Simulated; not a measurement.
# O4Br2Ni2Bi2, PBE: a self-consistent calculation at fixed positions

Program: an electronic-structure code (development build), plane waves with its own PAW datasets. The cell is a known structure type with other elements put in, at an estimated volume. It was generated, and needn't be a real material.

## Input

Lengths are in Å, energies in eV and positions fractional. Keys for the starting density, mixing and convergence are left out.

```yaml
crystal:
  lattice:
    - [7.29346884, 0.0, 0.0]
    - [0.0, 3.97912097, 0.0]
    - [-1.16408302, 0.0, 5.70683804]
  atoms:
    - { symbol: O, position: [0.864, 0.25, 0.513], spin: 0.0 }
    - { symbol: O, position: [0.136, 0.75, 0.487], spin: 0.0 }
    - { symbol: O, position: [0.4, 0.25, 0.555], spin: 0.0 }
    - { symbol: O, position: [0.6, 0.75, 0.445], spin: 0.0 }
    - { symbol: Br, position: [0.8182, 0.75, 0.036], spin: 0.0 }
    - { symbol: Br, position: [0.1818, 0.25, 0.964], spin: 0.0 }
    - { symbol: Ni, position: [0.9092, 0.75, 0.6637], spin: 2.0 }
    - { symbol: Ni, position: [0.0908, 0.25, 0.3363], spin: 2.0 }
    - { symbol: Bi, position: [0.5954, 0.25, 0.3101], spin: 0.0 }
    - { symbol: Bi, position: [0.4046, 0.75, 0.6899], spin: 0.0 }
kpoints:
  mp_grid: { grid: [3, 5, 3], shift: [0.0, 0.0, 0.5] }
magnetization:
  spin_polarized: true
scf:
  occupations: { method: fermi_dirac, width: 0.0189 }
hamiltonian:
  pseudopotentials: { kind: paw }
  xc: pbe
basis:
  ecutwfc: 420
```

## Result

- Free energy: -44304.8901 eV per cell, -4430.4890 eV per atom (its zero depends on the PAW datasets)
- Energy extrapolated to zero smearing: -44304.8895 eV per cell
- Valence electrons: 104
- k-points at the start of the run: 15
- Spin: collinear
- Total spin moment of the cell: about 4.0 μB

Electrons near each atom are the smooth valence density's integral over a sphere (radii in Å: O 0.95, Br 1.40, Ni 1.38, Bi 1.40). The spheres may overlap, only waves up to 11 Å⁻¹ are summed, and the values aren't ionic charges. The spin moments are the program's own, from other spheres that don't overlap.

| Atom | Electrons | Spin moment, μB |
|---|---|---|
| O 1 | 5.65 | 0.21 |
| O 2 | 5.65 | 0.21 |
| O 3 | 5.75 | 0.07 |
| O 4 | 5.75 | 0.07 |
| Br 5 | 6.16 | 0.09 |
| Br 6 | 6.16 | 0.09 |
| Ni 7 | 17.21 | 1.49 |
| Ni 8 | 17.21 | 1.49 |
| Bi 9 | 12.98 | 0.01 |
| Bi 10 | 12.98 | 0.01 |

Long-wave Fourier components of the smooth valence density, as its integral over the cell times exp(-iG·r), in electrons:

| h k l | d, Å | Re | Im |
|---|---|---|---|
| 1 0 0 | 7.146 | 10.3 | 0.00 |
| 0 0 1 | 5.707 | -36.6 | 0.00 |
| 1 0 -1 | 4.970 | -2.41 | 0.00 |
| 1 0 1 | 4.080 | -2.60 | 0.00 |
| 2 0 0 | 3.573 | 15.5 | 0.00 |
| 1 1 0 | 3.477 | -10.3 | 0.00 |
| 1 -1 0 | 3.477 | 10.3 | 0.00 |
| 2 0 -1 | 3.344 | 25.6 | 0.00 |
| 0 1 1 | 3.264 | -34.4 | 0.00 |
| 0 1 -1 | 3.264 | 34.4 | 0.00 |
| 1 1 -1 | 3.106 | 5.69 | 0.00 |
| 1 -1 -1 | 3.106 | -5.69 | 0.00 |
| 1 0 -2 | 2.854 | -5.92 | 0.00 |
| 0 0 2 | 2.853 | -3.33 | 0.00 |

This state isn't known to be the ground state.
